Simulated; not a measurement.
# F6Tl2KCr, PBE: a self-consistent calculation at fixed positions

Program: an electronic-structure code (development build), plane waves with its own PAW datasets. The cell is a known structure type with other elements put in, then strained and with its atoms displaced. It was generated, and needn't be a real material.

## Input

Lengths are in Å, energies in eV and positions fractional. Keys for the starting density, mixing and convergence are left out.

```yaml
crystal:
  lattice:
    - [0.017924, 4.196854, 4.392604]
    - [4.281861, 0.013175, 4.397353]
    - [4.179698, 4.099439, 0.115339]
  atoms:
    - { symbol: F, position: [0.757803, 0.24013, 0.223495] }
    - { symbol: F, position: [0.21224, 0.751538, 0.264977] }
    - { symbol: F, position: [0.257671, 0.840684, 0.752787] }
    - { symbol: F, position: [0.82232, 0.190767, 0.778676] }
    - { symbol: F, position: [0.221168, 0.219297, 0.72995] }
    - { symbol: F, position: [0.810315, 0.719206, 0.247949] }
    - { symbol: Tl, position: [0.238343, 0.281521, 0.247223] }
    - { symbol: Tl, position: [0.775711, 0.704491, 0.797441] }
    - { symbol: K, position: [0.525213, 0.482963, 0.509404] }
    - { symbol: Cr, position: [0.9433, 0.026143, 0.038306] }
kpoints:
  mp_grid: { grid: [4, 4, 4], shift: [0.0, 0.0, 0.0] }
magnetization:
  spin_polarized: false
scf:
  occupations: { method: gaussian, width: 0.1314 }
  lower_state_search: "off"
hamiltonian:
  pseudopotentials: { kind: paw }
  xc: pbe
basis:
  ecutwfc: 420
```

## Result

- Free energy: -32655.6596 eV per cell, -3265.5660 eV per atom (its zero depends on the PAW datasets)
- Energy extrapolated to zero smearing: -32655.5646 eV per cell
- Valence electrons: 91
- k-points at the start of the run: 36
- Spin: not polarised

Electrons near each atom are the smooth valence density's integral over a sphere (radii in Å: F 0.96, Tl 1.40, K 1.40, Cr 1.40). The spheres may overlap, only waves up to 11 Å⁻¹ are summed, and the values aren't ionic charges.

| Atom | Electrons |
|---|---|
| F 1 | 6.82 |
| F 2 | 6.69 |
| F 3 | 6.69 |
| F 4 | 6.86 |
| F 5 | 6.69 |
| F 6 | 6.71 |
| Tl 7 | 11.14 |
| Tl 8 | 11.13 |
| K 9 | 8.09 |
| Cr 10 | 15.32 |

Long-wave Fourier components of the smooth valence density, as its integral over the cell times exp(-iG·r), in electrons:

| h k l | d, Å | Re | Im |
|---|---|---|---|
| 1 1 1 | 4.938 | 15.7 | -0.33 |
| 0 1 0 | 4.921 | 6.06 | -3.25 |
| 1 0 0 | 4.916 | 14.1 | 3.92 |
| 0 0 1 | 4.765 | 8.30 | -2.74 |
| 1 1 0 | 4.335 | 10.8 | -2.02 |
| 0 1 1 | 4.220 | 11.7 | 3.52 |
| 1 0 1 | 4.140 | 13.0 | 5.77 |
| 1 2 1 | 3.068 | 22.0 | -1.79 |
| 2 1 1 | 3.034 | 18.9 | -2.85 |
| 1 -1 0 | 2.986 | 16.6 | -0.36 |
| 1 0 -1 | 2.982 | 15.4 | 9.42 |
| 0 1 -1 | 2.955 | 15.6 | -4.28 |
| 1 1 2 | 2.925 | 16.4 | -1.17 |
| 2 2 1 | 2.631 | 6.53 | -2.75 |

This state isn't known to be the ground state.
